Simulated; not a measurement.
# Br4Rb2IPd, a composed functional: a self-consistent calculation at fixed positions

Program: an electronic-structure code (development build), plane waves with its own PAW datasets. The cell is a crystal's, with a point defect. It was generated, and needn't be a real material.

## Input

Lengths are in Å, energies in eV and positions fractional. Keys for the starting density, mixing and convergence are left out.

```yaml
crystal:
  lattice:
    - [-4.184944, 4.149391, 4.503405]
    - [4.156194, -4.17576, 4.501186]
    - [4.216557, 4.207373, -4.527983]
  atoms:
    - { symbol: Br, position: [0.203198, 0.214493, 0.405957] }
    - { symbol: Br, position: [0.185689, 0.772134, 0.983482] }
    - { symbol: Br, position: [0.787375, 0.787495, 0.565071] }
    - { symbol: Br, position: [0.825081, 0.254894, 0.069151] }
    - { symbol: Rb, position: [0.26088, 0.768373, 0.519063] }
    - { symbol: Rb, position: [0.709801, 0.274794, 0.49738] }
    - { symbol: I, position: [0.683404, 0.650022, 0.998408] }
    - { symbol: Pd, position: [0.958309, 0.992864, 0.968012] }
kpoints:
  mp_grid: { grid: [2, 2, 2], shift: [0, 0, 0] }
magnetization:
  spin_polarized: false
scf:
  occupations: { method: fermi_dirac }
hamiltonian:
  pseudopotentials: { kind: paw }
  xc:
    exchange: pbe
    correlation: pbe
    exx: { coeff: 0.328, omega: 0.223 }
basis:
  ecutwfc: 420
```

## Result

The hybrid ran on the mesh above. Its free energy and density were then corrected to a 3×3×3 mesh, by adding the change that a PBE run showed between the two meshes.

- Free energy: -32186.3681 eV per cell, -4023.2960 eV per atom (its zero depends on the PAW datasets)
- Valence electrons: 81
- k-points at the start of the run: 8
- Spin: not polarised

Electrons near each atom are the smooth valence density's integral over a sphere (radii in Å: Br 1.40, Rb 1.40, I 1.40, Pd 1.40). The spheres may overlap, only waves up to 11 Å⁻¹ are summed, and the values aren't ionic charges.

| Atom | Electrons |
|---|---|
| Br 1 | 6.06 |
| Br 2 | 6.05 |
| Br 3 | 6.13 |
| Br 4 | 6.13 |
| Rb 5 | 7.43 |
| Rb 6 | 7.44 |
| I 7 | 15.00 |
| Pd 8 | 17.19 |

Long-wave Fourier components of the smooth valence density, as its integral over the cell times exp(-iG·r), in electrons:

| h k l | d, Å | Re | Im |
|---|---|---|---|
| 1 0 -1 | 6.151 | 16.0 | 14.9 |
| 0 1 -1 | 6.143 | 15.1 | 9.62 |
| 0 1 0 | 6.112 | 10.2 | 12.7 |
| 1 0 0 | 6.107 | 15.0 | 17.3 |
| 0 0 1 | 5.937 | 17.1 | 1.34 |
| 1 -1 0 | 5.892 | 17.7 | -2.84 |
| 1 1 -1 | 4.502 | 14.6 | -10.2 |
| 1 -1 -1 | 4.186 | 20.7 | -0.82 |
| 1 -1 1 | 4.178 | 22.0 | 4.92 |
| 1 1 -2 | 3.602 | 17.9 | -8.02 |
| 2 0 -1 | 3.578 | 15.3 | -2.91 |
| 0 2 -1 | 3.577 | 19.5 | -15.4 |
| 1 1 0 | 3.572 | 16.8 | -7.46 |
| 1 0 -2 | 3.475 | 2.51 | 9.16 |

This state isn't known to be the ground state.
